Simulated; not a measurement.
# NiSi2Cr2, PBE with spin-orbit coupling: a self-consistent calculation at fixed positions

Program: an electronic-structure code (development build), plane waves with its own PAW datasets. The cell is a known structure type with other elements put in, at an estimated volume. It was generated, and needn't be a real material.

## Input

Lengths are in Å, energies in eV and positions fractional. Keys for the starting density, mixing and convergence are left out.

```yaml
crystal:
  lattice:
    - [0.0, 3.742587, 0.0]
    - [3.742587, 0.0, 0.0]
    - [1.871294, 1.871294, -4.830433]
  atoms:
    - { symbol: Ni, position: [0.0, 0.0, 0.0], spin: 2, spin_axis: [0.33975, 0.33975, -0.87701] }
    - { symbol: Si, position: [0.38, 0.38, 0.24] }
    - { symbol: Si, position: [0.62, 0.62, 0.76] }
    - { symbol: Cr, position: [0.75, 0.25, 0.5], spin: -3, spin_axis: [0.33975, 0.33975, -0.87701] }
    - { symbol: Cr, position: [0.25, 0.75, 0.5], spin: 3, spin_axis: [0.33975, 0.33975, -0.87701] }
kpoints:
  mp_grid: { grid: [5, 5, 4], shift: [0.5, 0.5, 0.5] }
magnetization:
  noncollinear: true
  spin_orbit: true
scf:
  occupations: { method: fermi_dirac, width: 0.0123 }
hamiltonian:
  pseudopotentials: { kind: paw_fr }
  xc: pbe
basis:
  ecutwfc: 420
```

## Result

- Free energy: -13865.2808 eV per cell, -2773.0562 eV per atom (its zero depends on the PAW datasets)
- Energy extrapolated to zero smearing: -13865.2795 eV per cell
- Valence electrons: 54
- k-points at the start of the run: 60
- Spin: spinor wavefunctions
- Total spin moment of the cell: about (0.4, 0.4, -0.5) μB

Electrons near each atom are the smooth valence density's integral over a sphere (radii in Å: Ni 1.38, Si 1.40, Cr 1.40). The spheres may overlap, only waves up to 11 Å⁻¹ are summed, and the values aren't ionic charges. The spin moments are the program's own, under a smooth weight round each atom that overlaps its neighbours', so an atom can show some of a neighbour's spin and they needn't add up to the total.

| Atom | Electrons | Spin moment (x, y, z), μB |
|---|---|---|
| Ni 1 | 17.24 | 0.11, 0.11, -0.12 |
| Si 2 | 4.11 | 0.01, 0.01, -0.01 |
| Si 3 | 4.11 | 0.01, 0.01, -0.01 |
| Cr 4 | 14.08 | 0.47, 0.47, 0.58 |
| Cr 5 | 14.08 | -0.21, -0.21, -0.86 |

Long-wave Fourier components of the smooth valence density, as its integral over the cell times exp(-iG·r), in electrons:

| h k l | d, Å | Re | Im |
|---|---|---|---|
| 0 0 1 | 4.830 | -7.43 | 0.00 |
| 0 1 1 | 3.490 | 12.2 | 0.00 |
| 1 0 1 | 3.490 | 12.2 | 0.00 |
| 0 1 0 | 3.490 | 12.2 | 0.00 |
| 1 0 0 | 3.490 | 12.2 | 0.00 |
| 1 -1 0 | 2.646 | -2.92 | 0.00 |
| 1 1 1 | 2.646 | -2.92 | 0.00 |
| 0 1 2 | 2.441 | 12.9 | 0.00 |
| 1 0 2 | 2.441 | 12.9 | 0.00 |
| 0 1 -1 | 2.441 | 12.9 | 0.00 |
| 1 0 -1 | 2.441 | 12.9 | 0.00 |
| 0 0 2 | 2.415 | 27.0 | 0.00 |
| 1 1 2 | 2.321 | 27.0 | 0.00 |
| 1 -1 1 | 2.321 | 27.0 | 0.00 |

This state isn't known to be the ground state.
